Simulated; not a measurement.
# Mg2Hf, a composed functional: a self-consistent calculation at fixed positions

Program: an electronic-structure code (development build), plane waves with its own PAW datasets. The cell is a known structure type with other elements put in, at an estimated volume. It was generated, and needn't be a real material.

## Input

Lengths are in Å, energies in eV and positions fractional. Keys for the starting density, mixing and convergence are left out.

```yaml
crystal:
  lattice:
    - [-2.017271, 2.017271, 2.529419]
    - [2.017271, -2.017271, 2.529419]
    - [2.017271, 2.017271, -2.529419]
  atoms:
    - { symbol: Mg, position: [0.75, 0.25, 0.5] }
    - { symbol: Mg, position: [0.25, 0.75, 0.5] }
    - { symbol: Hf, position: [0.0, 0.0, 0.0] }
kpoints:
  mp_grid: { grid: [6, 6, 6], shift: [0.0, 0.0, 0.0] }
magnetization:
  spin_polarized: false
scf:
  occupations: { method: fermi_dirac }
  lower_state_search: "off"
hamiltonian:
  pseudopotentials: { kind: paw }
  xc: { exchange: rpw86, correlation: pbe }
basis:
  ecutwfc: 420
```

## Result

- Free energy: -19650.1084 eV per cell, -6550.0361 eV per atom (its zero depends on the PAW datasets)
- Energy extrapolated to zero smearing: -19650.0771 eV per cell
- Valence electrons: 46
- k-points at the start of the run: 30
- Spin: not polarised

Electrons near each atom are the smooth valence density's integral over a sphere (radii in Å: Mg 1.40, Hf 1.40). The spheres may overlap, only waves up to 11 Å⁻¹ are summed, and the values aren't ionic charges.

| Atom | Electrons |
|---|---|
| Mg 1 | 10.22 |
| Mg 2 | 10.22 |
| Hf 3 | 24.90 |

Long-wave Fourier components of the smooth valence density, as its integral over the cell times exp(-iG·r), in electrons:

| h k l | d, Å | Re | Im |
|---|---|---|---|
| 0 1 0 | 3.154 | 18.0 | 0.00 |
| 0 1 -1 | 3.154 | 18.0 | 0.00 |
| 1 0 0 | 3.154 | 18.0 | 0.00 |
| 1 0 -1 | 3.154 | 18.0 | 0.00 |
| 0 0 1 | 2.853 | 2.94 | 0.00 |
| 1 -1 0 | 2.853 | 2.94 | 0.00 |
| 1 1 -1 | 2.529 | 2.33 | 0.00 |
| 1 -1 1 | 2.017 | 23.7 | 0.00 |
| 1 -1 -1 | 2.017 | 23.7 | 0.00 |
| 0 2 -1 | 1.893 | 22.4 | 0.00 |
| 1 1 0 | 1.893 | 22.4 | 0.00 |
| 1 1 -2 | 1.893 | 22.4 | 0.00 |
| 2 0 -1 | 1.893 | 22.4 | 0.00 |
| 2 -1 -1 | 1.699 | 9.69 | 0.00 |

This state isn't known to be the ground state.
